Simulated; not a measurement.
# Sn2Be2O8, r2SCAN: a self-consistent calculation at fixed positions

Program: an electronic-structure code (development build), plane waves with its own PAW datasets. The cell is a known structure type with other elements put in, then strained and with its atoms displaced. It was generated, and needn't be a real material.

## Input

Lengths are in Å, energies in eV and positions fractional. Keys for the starting density, mixing and convergence are left out.

```yaml
crystal:
  lattice:
    - [-3.592486, 3.576946, 3.12447]
    - [3.583356, -3.407085, 2.919973]
    - [3.623313, 3.437912, -2.930403]
  atoms:
    - { symbol: Sn, position: [0.001226, 0.995513, 0.990448] }
    - { symbol: Sn, position: [0.759873, 0.249636, 0.526552] }
    - { symbol: Be, position: [0.480067, 0.495447, 0.994778] }
    - { symbol: Be, position: [0.25802, 0.753913, 0.502471] }
    - { symbol: O, position: [0.514782, 0.32866, 0.183414] }
    - { symbol: O, position: [0.087934, 0.424931, 0.343001] }
    - { symbol: O, position: [0.15249, 0.303458, 0.810855] }
    - { symbol: O, position: [0.078468, 0.77994, 0.688285] }
    - { symbol: O, position: [0.240336, 0.916049, 0.331222] }
    - { symbol: O, position: [0.658516, 0.491388, 0.809963] }
    - { symbol: O, position: [0.603967, 0.926057, 0.689523] }
    - { symbol: O, position: [0.675865, 0.860169, 0.185835] }
kpoints:
  mp_grid: { grid: [4, 4, 4], shift: [0.0, 0.0, 0.5] }
magnetization:
  spin_polarized: false
scf:
  occupations: { method: fermi_dirac, width: 0.0333 }
  lower_state_search: "off"
hamiltonian:
  pseudopotentials: { kind: paw }
  xc: r2scan
basis:
  ecutwfc: 500
```

## Result

- Free energy: -16803.2428 eV per cell, -1400.2702 eV per atom (its zero depends on the PAW datasets)
- Energy extrapolated to zero smearing: -16803.2081 eV per cell
- Valence electrons: 80
- k-points at the start of the run: 32
- Spin: not polarised

Electrons near each atom are the smooth valence density's integral over a sphere (radii in Å: Sn 1.40, Be 1.31, O 0.95). The spheres may overlap, only waves up to 11 Å⁻¹ are summed, and the values aren't ionic charges.

| Atom | Electrons |
|---|---|
| Sn 1 | 11.85 |
| Sn 2 | 11.82 |
| Be 3 | 4.19 |
| Be 4 | 4.86 |
| O 5 | 5.51 |
| O 6 | 5.54 |
| O 7 | 5.65 |
| O 8 | 5.51 |
| O 9 | 5.57 |
| O 10 | 5.52 |
| O 11 | 5.59 |
| O 12 | 5.49 |

Long-wave Fourier components of the smooth valence density, as its integral over the cell times exp(-iG·r), in electrons:

| h k l | d, Å | Re | Im |
|---|---|---|---|
| 0 0 1 | 5.046 | -1.26 | 3.48 |
| 1 -1 0 | 5.002 | 0.91 | -0.37 |
| 1 0 0 | 4.705 | 7.83 | 7.16 |
| 1 0 -1 | 4.636 | 7.54 | -7.69 |
| 0 1 0 | 4.620 | 8.87 | -7.14 |
| 0 1 -1 | 4.452 | 5.72 | 5.72 |
| 1 -1 -1 | 3.603 | 26.7 | -2.20 |
| 1 -1 1 | 3.503 | 26.3 | 0.11 |
| 1 1 -1 | 3.019 | -1.40 | -1.17 |
| 0 1 1 | 2.865 | 3.40 | 1.98 |
| 1 0 1 | 2.859 | -1.55 | 0.92 |
| 2 -1 -1 | 2.856 | -1.32 | -1.95 |
| 2 -1 0 | 2.846 | -0.76 | -1.20 |
| 1 0 -2 | 2.812 | -1.77 | -2.37 |

This state isn't known to be the ground state.
